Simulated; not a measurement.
# Se6B2Tl2, r2SCAN with spin-orbit coupling: a self-consistent calculation at fixed positions

Program: an electronic-structure code (development build), plane waves with its own PAW datasets. The cell is strained, with displaced atoms. It was generated, and needn't be a real material.

## Input

Lengths are in Å, energies in eV and positions fractional. Keys for the starting density, mixing and convergence are left out.

```yaml
crystal:
  lattice:
    - [-2.793166, 0.003889, 6.446015]
    - [6.19577, -0.00748, 0.06409]
    - [1.693957, 6.043514, 3.255463]
  atoms:
    - { symbol: Se, position: [0.083813, 0.093965, 0.872701] }
    - { symbol: Se, position: [0.947704, 0.45867, 0.158352] }
    - { symbol: B, position: [0.731979, 0.811846, 0.031668] }
    - { symbol: B, position: [0.769234, 0.360974, 0.941928] }
    - { symbol: Se, position: [0.516003, 0.929199, 0.101625] }
    - { symbol: Se, position: [0.630785, 0.571665, 0.903054] }
    - { symbol: Se, position: [0.715175, 0.564514, 0.305215] }
    - { symbol: Se, position: [0.022326, 0.406411, 0.648815] }
    - { symbol: Tl, position: [0.123402, 0.089844, 0.33629] }
    - { symbol: Tl, position: [0.462836, 0.950985, 0.639376] }
kpoints:
  mp_grid: { grid: [3, 4, 3], shift: [0.5, 0.0, 0.0] }
magnetization:
  noncollinear: true
  spin_orbit: true
scf:
  occupations: { method: fermi_dirac, width: 0.0988 }
hamiltonian:
  pseudopotentials: { kind: paw_fr }
  xc: r2scan
basis:
  ecutwfc: 500
```

## Result

- Free energy: -56014.4585 eV per cell, -5601.4459 eV per atom (its zero depends on the PAW datasets)
- Energy extrapolated to zero smearing: -56014.4576 eV per cell
- Valence electrons: 128
- k-points at the start of the run: 19
- Spin: spinor wavefunctions, with every site's spin moment under 0.01 μB

Electrons near each atom are the smooth valence density's integral over a sphere (radii in Å: Se 1.40, B 1.15, Tl 1.40). The spheres may overlap, only waves up to 11 Å⁻¹ are summed, and the values aren't ionic charges.

| Atom | Electrons |
|---|---|
| Se 1 | 15.06 |
| Se 2 | 15.38 |
| B 3 | 3.21 |
| B 4 | 2.79 |
| Se 5 | 15.27 |
| Se 6 | 15.42 |
| Se 7 | 15.49 |
| Se 8 | 15.02 |
| Tl 9 | 11.15 |
| Tl 10 | 11.14 |

Long-wave Fourier components of the smooth valence density, as its integral over the cell times exp(-iG·r), in electrons:

| h k l | d, Å | Re | Im |
|---|---|---|---|
| 0 0 1 | 6.045 | 19.8 | -4.61 |
| 1 0 1 | 5.708 | 5.60 | 13.9 |
| 1 0 0 | 5.707 | 10.0 | 15.9 |
| 1 -1 0 | 5.461 | -1.32 | -1.43 |
| 0 1 0 | 5.168 | -8.28 | -3.42 |
| 0 1 1 | 5.159 | 8.41 | 13.3 |
| 1 -1 1 | 4.057 | -5.42 | 3.89 |
| 1 -1 -1 | 4.048 | 20.0 | -2.69 |
| 1 1 1 | 3.639 | -1.49 | -2.57 |
| 1 0 2 | 3.422 | -17.6 | 2.58 |
| 1 0 -1 | 3.421 | -18.6 | 8.34 |
| 2 -1 1 | 3.317 | -15.1 | -10.8 |
| 2 -1 0 | 3.315 | 16.3 | 6.49 |
| 0 1 -1 | 3.296 | -5.52 | -0.63 |

This state isn't known to be the ground state.
